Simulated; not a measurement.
# I2O2Cl, PBE: a self-consistent calculation at fixed positions

Program: an electronic-structure code (development build), plane waves with its own PAW datasets. The cell is a crystal's, with a point defect. It was generated, and needn't be a real material.

## Input

Lengths are in Å, energies in eV and positions fractional. Keys for the starting density, mixing and convergence are left out.

```yaml
crystal:
  lattice:
    - [4.104016, -0.001676, -0.011789]
    - [-0.001453, 3.338741, 0.027192]
    - [-0.023434, 0.062365, 8.162803]
  atoms:
    - { symbol: I, position: [0.019872, 0.518368, 0.117694] }
    - { symbol: I, position: [0.509596, 0.98838, 0.863572] }
    - { symbol: O, position: [0.992606, 0.965339, 0.97854] }
    - { symbol: O, position: [0.503918, 0.50104, 0.041711] }
    - { symbol: Cl, position: [0.526868, 0.536741, 0.644874] }
kpoints:
  mp_grid: { grid: [5, 5, 3], shift: [0.0, 0.0, 0.5] }
magnetization:
  spin_polarized: false
scf:
  occupations: { method: fermi_dirac }
  lower_state_search: "off"
hamiltonian:
  pseudopotentials: { kind: paw }
  xc: pbe
basis:
  ecutwfc: 420
```

## Result

- Free energy: -17228.5138 eV per cell, -3445.7028 eV per atom (its zero depends on the PAW datasets)
- Energy extrapolated to zero smearing: -17228.4598 eV per cell
- Valence electrons: 53
- k-points at the start of the run: 38
- Spin: not polarised

Electrons near each atom are the smooth valence density's integral over a sphere (radii in Å: I 1.40, O 0.95, Cl 1.28). The spheres may overlap, only waves up to 11 Å⁻¹ are summed, and the values aren't ionic charges.

| Atom | Electrons |
|---|---|
| I 1 | 15.52 |
| I 2 | 15.29 |
| O 3 | 5.85 |
| O 4 | 5.71 |
| Cl 5 | 6.30 |

Long-wave Fourier components of the smooth valence density, as its integral over the cell times exp(-iG·r), in electrons:

| h k l | d, Å | Re | Im |
|---|---|---|---|
| 0 0 1 | 8.162 | 29.0 | 5.58 |
| 1 0 0 | 4.104 | -4.71 | 0.36 |
| 0 0 2 | 4.081 | 7.38 | -5.88 |
| 1 0 -1 | 3.675 | 5.79 | 17.3 |
| 1 0 1 | 3.658 | 1.61 | -18.6 |
| 0 1 0 | 3.338 | -3.86 | 4.03 |
| 0 1 1 | 3.107 | 0.91 | 15.4 |
| 0 1 -1 | 3.073 | 1.88 | -11.7 |
| 1 0 -2 | 2.902 | 4.76 | 12.7 |
| 1 0 2 | 2.885 | 2.27 | -12.8 |
| 0 0 3 | 2.721 | -3.90 | -2.41 |
| 0 1 2 | 2.604 | -0.34 | 23.7 |
| 1 -1 0 | 2.591 | -6.83 | 0.64 |
| 1 1 0 | 2.589 | -6.89 | 1.82 |

This state isn't known to be the ground state.
